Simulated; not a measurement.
# Tl3S3As, PBE: a self-consistent calculation at fixed positions

Program: an electronic-structure code (development build), plane waves with its own PAW datasets. The cell is a known structure type with other elements put in, at an estimated volume. It was generated, and needn't be a real material.

## Input

Lengths are in Å, energies in eV and positions fractional. Keys for the starting density, mixing and convergence are left out.

```yaml
crystal:
  lattice:
    - [4.75588, 2.745805, 2.278842]
    - [-4.75588, 2.745805, 2.278842]
    - [0.0, -5.49162, 2.278842]
  atoms:
    - { symbol: Tl, position: [0.2052, 0.2052, 0.5896] }
    - { symbol: Tl, position: [0.5896, 0.2052, 0.2052] }
    - { symbol: Tl, position: [0.2052, 0.5896, 0.2052] }
    - { symbol: S, position: [0.6532, 0.6532, 0.0376] }
    - { symbol: S, position: [0.0376, 0.6532, 0.6532] }
    - { symbol: S, position: [0.6532, 0.0376, 0.6532] }
    - { symbol: As, position: [0.745, 0.745, 0.745] }
kpoints:
  mp_grid: { grid: [4, 4, 4], shift: [0.5, 0.5, 0.5] }
magnetization:
  spin_polarized: false
scf:
  occupations: { method: cold, width: 0.0915 }
  lower_state_search: "off"
hamiltonian:
  pseudopotentials: { kind: paw }
  xc: pbe
basis:
  ecutwfc: 420
```

## Result

- Free energy: -41895.0392 eV per cell, -5985.0056 eV per atom (its zero depends on the PAW datasets)
- Energy extrapolated to zero smearing: -41895.0396 eV per cell
- Valence electrons: 72
- k-points at the start of the run: 10
- Spin: not polarised

Electrons near each atom are the smooth valence density's integral over a sphere (radii in Å: Tl 1.40, S 1.32, As 1.40). The spheres may overlap, only waves up to 11 Å⁻¹ are summed, and the values aren't ionic charges.

| Atom | Electrons |
|---|---|
| Tl 1 | 11.18 |
| Tl 2 | 11.18 |
| Tl 3 | 11.18 |
| S 4 | 5.37 |
| S 5 | 5.37 |
| S 6 | 5.37 |
| As 7 | 14.61 |

Long-wave Fourier components of the smooth valence density, as its integral over the cell times exp(-iG·r), in electrons:

| h k l | d, Å | Re | Im |
|---|---|---|---|
| 0 0 1 | 5.261 | -4.21 | 5.09 |
| 0 1 0 | 5.261 | -4.21 | 5.09 |
| 1 0 0 | 5.261 | -4.21 | 5.09 |
| 0 1 -1 | 4.756 | 5.39 | 0.00 |
| 1 0 -1 | 4.756 | 5.39 | 0.00 |
| 1 -1 0 | 4.756 | 5.39 | 0.00 |
| 1 1 -1 | 3.528 | -4.56 | 21.9 |
| 1 -1 1 | 3.528 | -4.56 | 21.9 |
| 1 -1 -1 | 3.528 | -4.56 | -21.9 |
| 1 1 0 | 3.157 | -15.4 | 12.0 |
| 0 1 1 | 3.157 | -15.4 | 12.0 |
| 1 0 1 | 3.157 | -15.4 | 12.0 |
| 0 1 -2 | 2.833 | 6.88 | -8.66 |
| 0 2 -1 | 2.833 | 6.88 | 8.66 |

This state isn't known to be the ground state.
